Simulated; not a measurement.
# Ag2AsKO4, a composed functional: a self-consistent calculation at fixed positions

Program: an electronic-structure code (development build), plane waves with its own PAW datasets. The cell is strained, with displaced atoms. It was generated, and needn't be a real material.

## Input

Lengths are in Å, energies in eV and positions fractional. Keys for the starting density, mixing and convergence are left out.

```yaml
crystal:
  lattice:
    - [-2.992412, 3.101154, 3.597124]
    - [3.021599, -2.927745, 3.476898]
    - [3.008142, 2.943474, -3.452568]
  atoms:
    - { symbol: Ag, position: [0.250282, 0.755955, 0.500334] }
    - { symbol: Ag, position: [0.753454, 0.247389, 0.492521] }
    - { symbol: As, position: [0.011842, 0.989682, 0.99484] }
    - { symbol: K, position: [0.483208, 0.492525, 0.001539] }
    - { symbol: O, position: [0.035555, 0.702079, 0.994035] }
    - { symbol: O, position: [0.29693, 0.291025, 0.331283] }
    - { symbol: O, position: [0.695642, 0.00472, 0.994108] }
    - { symbol: O, position: [0.959749, 0.96289, 0.668744] }
kpoints:
  mp_grid: { grid: [4, 4, 4], shift: [0.5, 0.0, 0.5] }
magnetization:
  spin_polarized: false
scf:
  occupations: { method: fermi_dirac }
  lower_state_search: "off"
hamiltonian:
  pseudopotentials: { kind: paw }
  xc: { exchange: r2scan, correlation: pbe }
basis:
  ecutwfc: 500
```

## Result

- Free energy: -23886.5161 eV per cell, -2985.8145 eV per atom (its zero depends on the PAW datasets)
- Energy extrapolated to zero smearing: -23886.5160 eV per cell
- Valence electrons: 86
- k-points at the start of the run: 32
- Spin: not polarised

Electrons near each atom are the smooth valence density's integral over a sphere (radii in Å: Ag 1.40, As 1.40, K 1.40, O 0.95). The spheres may overlap, only waves up to 11 Å⁻¹ are summed, and the values aren't ionic charges.

| Atom | Electrons |
|---|---|
| Ag 1 | 17.86 |
| Ag 2 | 17.87 |
| As 3 | 17.09 |
| K 4 | 7.84 |
| O 5 | 5.90 |
| O 6 | 5.75 |
| O 7 | 5.70 |
| O 8 | 5.87 |

Long-wave Fourier components of the smooth valence density, as its integral over the cell times exp(-iG·r), in electrons:

| h k l | d, Å | Re | Im |
|---|---|---|---|
| 1 0 0 | 4.705 | 12.8 | -1.52 |
| 0 1 0 | 4.605 | 13.8 | 1.47 |
| 1 0 -1 | 4.569 | 11.7 | -2.28 |
| 0 1 -1 | 4.485 | 12.9 | 1.03 |
| 0 0 1 | 4.277 | -7.05 | 0.02 |
| 1 -1 0 | 4.256 | -6.55 | -0.91 |
| 1 1 -1 | 3.534 | -13.5 | 1.59 |
| 1 -1 1 | 3.020 | 31.8 | -0.04 |
| 1 -1 -1 | 3.015 | 32.0 | -1.45 |
| 1 1 0 | 2.779 | 36.4 | 12.8 |
| 2 0 -1 | 2.758 | 37.4 | -14.9 |
| 0 2 -1 | 2.682 | 37.2 | -10.7 |
| 1 1 -2 | 2.672 | 35.8 | 10.8 |
| 1 0 1 | 2.567 | 1.73 | 8.11 |

This state isn't known to be the ground state.
